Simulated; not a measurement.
# NCH3, a composed functional: a self-consistent calculation at fixed positions

Program: an electronic-structure code (development build), plane waves with its own PAW datasets. The system is an isolated atom, molecule or cluster in a periodic box.

## Input

Lengths are in Å, energies in eV and positions fractional. Keys for the starting density, mixing and convergence are left out.

```yaml
crystal:
  lattice:
    - [13.980925, 0.0, 0.0]
    - [0.0, 13.780445, 0.0]
    - [0.0, 0.0, 13.859296]
  atoms:
    - { symbol: "N", position: [0.571135871, 0.488037986, 0.481062128] }
    - { symbol: C, position: [0.495003968, 0.515146422, 0.51831592] }
    - { symbol: H, position: [0.572444503, 0.433775657, 0.431307716] }
    - { symbol: H, position: [0.427555497, 0.483089717, 0.496441077] }
    - { symbol: H, position: [0.499578077, 0.566224343, 0.568692284] }
kpoints:
  mp_grid: { grid: [1, 1, 1], shift: [0.0, 0.0, 0.0] }
magnetization:
  spin_polarized: false
scf:
  occupations: { method: cold, width: 0.1718 }
  lower_state_search: "off"
hamiltonian:
  pseudopotentials: { kind: paw }
  xc: { exchange: r2scan, correlation: pbe }
basis:
  ecutwfc: 500
```

## Result

- Free energy: -683.9973 eV per cell, -136.7995 eV per atom (its zero depends on the PAW datasets)
- Energy extrapolated to zero smearing: -683.9973 eV per cell
- Valence electrons: 12
- k-points at the start of the run: 1
- Spin: not polarised

Electrons near each atom are the smooth valence density's integral over a sphere (radii in Å: N 1.02, C 1.06, H 0.66). The spheres may overlap, only waves up to 11 Å⁻¹ are summed, and the values aren't ionic charges.

| Atom | Electrons |
|---|---|
| N 1 | 5.48 |
| C 2 | 4.99 |
| H 3 | 0.97 |
| H 4 | 0.90 |
| H 5 | 1.02 |

Long-wave Fourier components of the smooth valence density, as its integral over the cell times exp(-iG·r), in electrons:

| h k l | d, Å | Re | Im |
|---|---|---|---|
| 1 0 0 | 13.981 | -11.0 | 2.13 |
| 0 0 1 | 13.859 | -11.5 | -0.14 |
| 0 1 0 | 13.780 | -11.6 | -0.05 |
| 1 0 1 | 9.843 | 11.0 | -1.99 |
| 1 0 -1 | 9.843 | 10.2 | -2.09 |
| 1 1 0 | 9.814 | 10.9 | -2.07 |
| 1 -1 0 | 9.814 | 10.3 | -2.04 |
| 0 1 1 | 9.772 | 10.8 | 0.20 |
| 0 1 -1 | 9.772 | 11.4 | -0.08 |
| 1 1 1 | 8.009 | -10.5 | 1.86 |
| 1 1 -1 | 8.009 | -10.4 | 2.09 |
| 1 -1 1 | 8.009 | -10.6 | 1.97 |
| 1 -1 -1 | 8.009 | -9.22 | 1.95 |
| 2 0 0 | 6.990 | 8.40 | -3.53 |

This state isn't known to be the ground state.
